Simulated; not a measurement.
# RhGa2Li, HSE06: a self-consistent calculation at fixed positions

Program: an electronic-structure code (development build), plane waves with its own PAW datasets. The cell is strained, with displaced atoms. It was generated, and needn't be a real material.

## Input

Lengths are in Å, energies in eV and positions fractional. Keys for the starting density, mixing and convergence are left out.

```yaml
crystal:
  lattice:
    - [0.008124, 2.911894, 2.91112]
    - [2.907766, -0.000561, 2.919805]
    - [2.913772, 2.926585, -0.006567]
  atoms:
    - { symbol: Rh, position: [0.012525, 0.978577, 0.988966] }
    - { symbol: Ga, position: [0.234583, 0.273654, 0.242069] }
    - { symbol: Ga, position: [0.75622, 0.75239, 0.751897] }
    - { symbol: Li, position: [0.50028, 0.491265, 0.504649] }
kpoints:
  mp_grid: { grid: [3, 3, 3], shift: [0, 0, 0] }
magnetization:
  spin_polarized: false
scf:
  occupations: { method: fermi_dirac }
hamiltonian:
  pseudopotentials: { kind: paw }
  xc: hse06
basis:
  ecutwfc: 420
```

## Result

The hybrid ran on the mesh above. Its free energy and density were then corrected to a 5×5×5 mesh, by adding the change that a PBE run showed between the two meshes.

- Free energy: -14178.6788 eV per cell, -3544.6697 eV per atom (its zero depends on the PAW datasets)
- Valence electrons: 46
- k-points at the start of the run: 14
- Spin: not polarised

Electrons near each atom are the smooth valence density's integral over a sphere (radii in Å: Rh 1.40, Ga 1.40, Li 1.40). The spheres may overlap, only waves up to 11 Å⁻¹ are summed, and the values aren't ionic charges.

| Atom | Electrons |
|---|---|
| Rh 1 | 16.83 |
| Ga 2 | 12.41 |
| Ga 3 | 12.40 |
| Li 4 | 3.47 |

Long-wave Fourier components of the smooth valence density, as its integral over the cell times exp(-iG·r), in electrons:

| h k l | d, Å | Re | Im |
|---|---|---|---|
| 0 0 1 | 3.376 | 10.3 | 0.90 |
| 0 1 0 | 3.367 | 8.37 | 1.61 |
| 1 1 1 | 3.366 | 9.05 | 1.47 |
| 1 0 0 | 3.354 | 11.0 | -0.90 |
| 1 0 1 | 2.920 | -5.38 | -1.02 |
| 1 1 0 | 2.919 | -5.49 | 1.65 |
| 0 1 1 | 2.907 | -5.67 | 3.33 |
| 0 1 -1 | 2.070 | 22.5 | -0.85 |
| 1 1 2 | 2.065 | 22.5 | 1.11 |
| 1 2 1 | 2.060 | 22.2 | 0.25 |
| 1 0 -1 | 2.059 | 22.5 | -0.83 |
| 2 1 1 | 2.059 | 22.5 | 0.28 |
| 1 -1 0 | 2.055 | 22.2 | 0.01 |
| 1 0 2 | 1.764 | 2.31 | 0.28 |

This state isn't known to be the ground state.
